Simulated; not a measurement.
# SbAsNi2Sm, a composed functional: a self-consistent calculation at fixed positions

Program: an electronic-structure code (development build), plane waves with its own PAW datasets. The cell is a crystal's, with a point defect. It was generated, and needn't be a real material.

## Input

Lengths are in Å, energies in eV and positions fractional. Keys for the starting density, mixing and convergence are left out.

```yaml
crystal:
  lattice:
    - [0.11082, 4.232166, -0.045078]
    - [4.159409, 0.11082, -0.04871]
    - [2.191175, 2.223373, -4.886884]
  atoms:
    - { symbol: Sb, position: [0.380171, 0.359451, 0.227979] }
    - { symbol: As, position: [0.610576, 0.59496, 0.736231] }
    - { symbol: Ni, position: [0.71979, 0.264662, 0.490287] }
    - { symbol: Ni, position: [0.242303, 0.76307, 0.476071] }
    - { symbol: Sm, position: [0.018158, 0.966811, 0.010067] }
kpoints:
  mp_grid: { grid: [5, 5, 4], shift: [0.5, 0.0, 0.0] }
magnetization:
  spin_polarized: false
scf:
  occupations: { method: fermi_dirac }
  lower_state_search: standard
hamiltonian:
  pseudopotentials: { kind: paw }
  xc: { exchange: r2scan, correlation: pbe }
basis:
  ecutwfc: 500
```

## Result

- Free energy: -31306.9734 eV per cell, -6261.3947 eV per atom (its zero depends on the PAW datasets)
- Energy extrapolated to zero smearing: -31306.8835 eV per cell
- Valence electrons: 82
- k-points at the start of the run: 51
- Spin: not polarised

Electrons near each atom are the smooth valence density's integral over a sphere (radii in Å: Sb 1.40, As 1.40, Ni 1.38, Sm 1.40). The spheres may overlap, only waves up to 11 Å⁻¹ are summed, and the values aren't ionic charges.

| Atom | Electrons |
|---|---|
| Sb 1 | 13.69 |
| As 2 | 14.57 |
| Ni 3 | 17.97 |
| Ni 4 | 17.98 |
| Sm 5 | 13.79 |

Long-wave Fourier components of the smooth valence density, as its integral over the cell times exp(-iG·r), in electrons:

| h k l | d, Å | Re | Im |
|---|---|---|---|
| 0 0 1 | 4.838 | -19.2 | -3.42 |
| 1 0 1 | 3.903 | -3.61 | -4.59 |
| 0 1 1 | 3.849 | -2.64 | -2.98 |
| 1 0 0 | 3.845 | -8.17 | -1.34 |
| 0 1 0 | 3.787 | -5.99 | 0.55 |
| 1 1 1 | 3.044 | -0.23 | 1.96 |
| 1 -1 0 | 2.888 | -0.09 | -10.3 |
| 1 1 2 | 2.613 | 30.8 | 6.72 |
| 1 0 2 | 2.590 | 19.5 | 0.52 |
| 0 1 2 | 2.576 | 16.3 | 3.67 |
| 1 1 0 | 2.541 | 34.1 | 0.47 |
| 1 0 -1 | 2.539 | 20.8 | -0.22 |
| 0 1 -1 | 2.520 | 16.6 | 3.43 |
| 1 -1 -1 | 2.482 | 31.5 | -0.75 |

This state isn't known to be the ground state.
